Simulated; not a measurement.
# F6TiK2, PBE: a self-consistent calculation at fixed positions

Program: an electronic-structure code (development build), plane waves with its own PAW datasets. The cell is strained, with displaced atoms. It was generated, and needn't be a real material.

## Input

Lengths are in Å, energies in eV and positions fractional. Keys for the starting density, mixing and convergence are left out.

```yaml
crystal:
  lattice:
    - [5.867829, -0.037524, 0.021143]
    - [-2.966411, 5.068606, -0.021451]
    - [0.017225, -0.010234, 4.73013]
  atoms:
    - { symbol: F, position: [0.17344, 0.860777, 0.254941] }
    - { symbol: F, position: [0.167912, 0.333444, 0.25437] }
    - { symbol: F, position: [0.655197, 0.865139, 0.236413] }
    - { symbol: F, position: [0.81578, 0.164064, 0.793353] }
    - { symbol: F, position: [0.28982, 0.128752, 0.765259] }
    - { symbol: F, position: [0.834305, 0.704303, 0.761004] }
    - { symbol: Ti, position: [0.986872, 0.979954, 0.980229] }
    - { symbol: K, position: [0.329926, 0.65709, 0.72498] }
    - { symbol: K, position: [0.740875, 0.382968, 0.333661] }
kpoints:
  mp_grid: { grid: [4, 4, 4], shift: [0.5, 0.5, 0.5] }
magnetization:
  spin_polarized: false
scf:
  occupations: { method: fermi_dirac }
  lower_state_search: "off"
hamiltonian:
  pseudopotentials: { kind: paw }
  xc: pbe
basis:
  ecutwfc: 420
```

## Result

- Free energy: -10436.6956 eV per cell, -1159.6328 eV per atom (its zero depends on the PAW datasets)
- Energy extrapolated to zero smearing: -10436.6956 eV per cell
- Valence electrons: 72
- k-points at the start of the run: 32
- Spin: not polarised

Electrons near each atom are the smooth valence density's integral over a sphere (radii in Å: F 0.96, Ti 1.40, K 1.40). The spheres may overlap, only waves up to 11 Å⁻¹ are summed, and the values aren't ionic charges.

| Atom | Electrons |
|---|---|
| F 1 | 6.66 |
| F 2 | 6.66 |
| F 3 | 6.66 |
| F 4 | 6.67 |
| F 5 | 6.70 |
| F 6 | 6.76 |
| Ti 7 | 11.84 |
| K 8 | 7.81 |
| K 9 | 7.83 |

Long-wave Fourier components of the smooth valence density, as its integral over the cell times exp(-iG·r), in electrons:

| h k l | d, Å | Re | Im |
|---|---|---|---|
| 1 -1 0 | 5.102 | 8.28 | 1.49 |
| 0 1 0 | 5.050 | 11.6 | 2.42 |
| 1 0 0 | 5.045 | 12.5 | 0.77 |
| 0 0 1 | 4.730 | 7.54 | 1.46 |
| 1 -1 1 | 3.483 | 10.8 | 5.18 |
| 0 1 -1 | 3.459 | 12.4 | -0.98 |
| 1 0 1 | 3.458 | 8.15 | 0.51 |
| 1 -1 -1 | 3.454 | 8.44 | -0.88 |
| 0 1 1 | 3.445 | 10.8 | 3.29 |
| 1 0 -1 | 3.444 | 8.81 | 0.54 |
| 1 -2 0 | 2.936 | 5.94 | -3.97 |
| 2 -1 0 | 2.934 | 5.61 | -6.66 |
| 1 1 0 | 2.904 | 5.08 | -2.69 |
| 2 -2 0 | 2.551 | -11.6 | -3.74 |

This state isn't known to be the ground state.
